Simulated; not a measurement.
# P2Li6, a composed functional: a self-consistent calculation at fixed positions

Program: an electronic-structure code (development build), plane waves with its own PAW datasets. The cell is strained, with displaced atoms. It was generated, and needn't be a real material.

## Input

Lengths are in Å, energies in eV and positions fractional. Keys for the starting density, mixing and convergence are left out.

```yaml
crystal:
  lattice:
    - [2.202566, 3.702758, -0.095774]
    - [-2.163808, 3.680381, -0.026564]
    - [-0.123017, -0.125544, 7.558021]
  atoms:
    - { symbol: P, position: [0.398806, 0.309503, 0.270167] }
    - { symbol: P, position: [0.674388, 0.676746, 0.728508] }
    - { symbol: Li, position: [0.947439, 0.058617, 0.244312] }
    - { symbol: Li, position: [0.979324, 0.991888, 0.732137] }
    - { symbol: Li, position: [0.27177, 0.383779, 0.581502] }
    - { symbol: Li, position: [0.62793, 0.703536, 0.109615] }
    - { symbol: Li, position: [0.448575, 0.241265, 0.924545] }
    - { symbol: Li, position: [0.70151, 0.661595, 0.43165] }
kpoints:
  mp_grid: { grid: [5, 5, 3], shift: [0.5, 0.5, 0.0] }
magnetization:
  spin_polarized: false
scf:
  occupations: { method: fermi_dirac }
  lower_state_search: "off"
hamiltonian:
  pseudopotentials: { kind: paw }
  xc: { exchange: r2scan, correlation: pbe }
basis:
  ecutwfc: 500
```

## Result

- Free energy: -2755.1351 eV per cell, -344.3919 eV per atom (its zero depends on the PAW datasets)
- Energy extrapolated to zero smearing: -2755.1351 eV per cell
- Valence electrons: 28
- k-points at the start of the run: 38
- Spin: not polarised

Electrons near each atom are the smooth valence density's integral over a sphere (radii in Å: P 1.39, Li 1.40). The spheres may overlap, only waves up to 11 Å⁻¹ are summed, and the values aren't ionic charges.

| Atom | Electrons |
|---|---|
| P 1 | 4.59 |
| P 2 | 4.56 |
| Li 3 | 3.06 |
| Li 4 | 2.92 |
| Li 5 | 2.84 |
| Li 6 | 2.70 |
| Li 7 | 2.66 |
| Li 8 | 2.94 |

Long-wave Fourier components of the smooth valence density, as its integral over the cell times exp(-iG·r), in electrons:

| h k l | d, Å | Re | Im |
|---|---|---|---|
| 0 0 1 | 7.552 | -1.72 | -0.28 |
| 0 0 2 | 3.776 | -5.66 | -1.24 |
| 1 0 0 | 3.773 | -3.96 | 2.61 |
| 0 1 0 | 3.741 | -1.42 | -0.45 |
| 1 1 0 | 3.690 | -2.58 | 1.03 |
| 1 0 -1 | 3.436 | -1.45 | -0.72 |
| 0 1 1 | 3.366 | 0.26 | -0.67 |
| 1 1 -1 | 3.359 | 0.48 | 0.75 |
| 0 1 -1 | 3.338 | 3.58 | -0.77 |
| 1 0 1 | 3.317 | -1.76 | 1.45 |
| 1 1 1 | 3.273 | 1.02 | -0.36 |
| 1 0 -2 | 2.730 | -2.91 | -0.16 |
| 1 1 -2 | 2.684 | -3.07 | 0.14 |
| 0 1 2 | 2.672 | -2.19 | 0.83 |

This state isn't known to be the ground state.
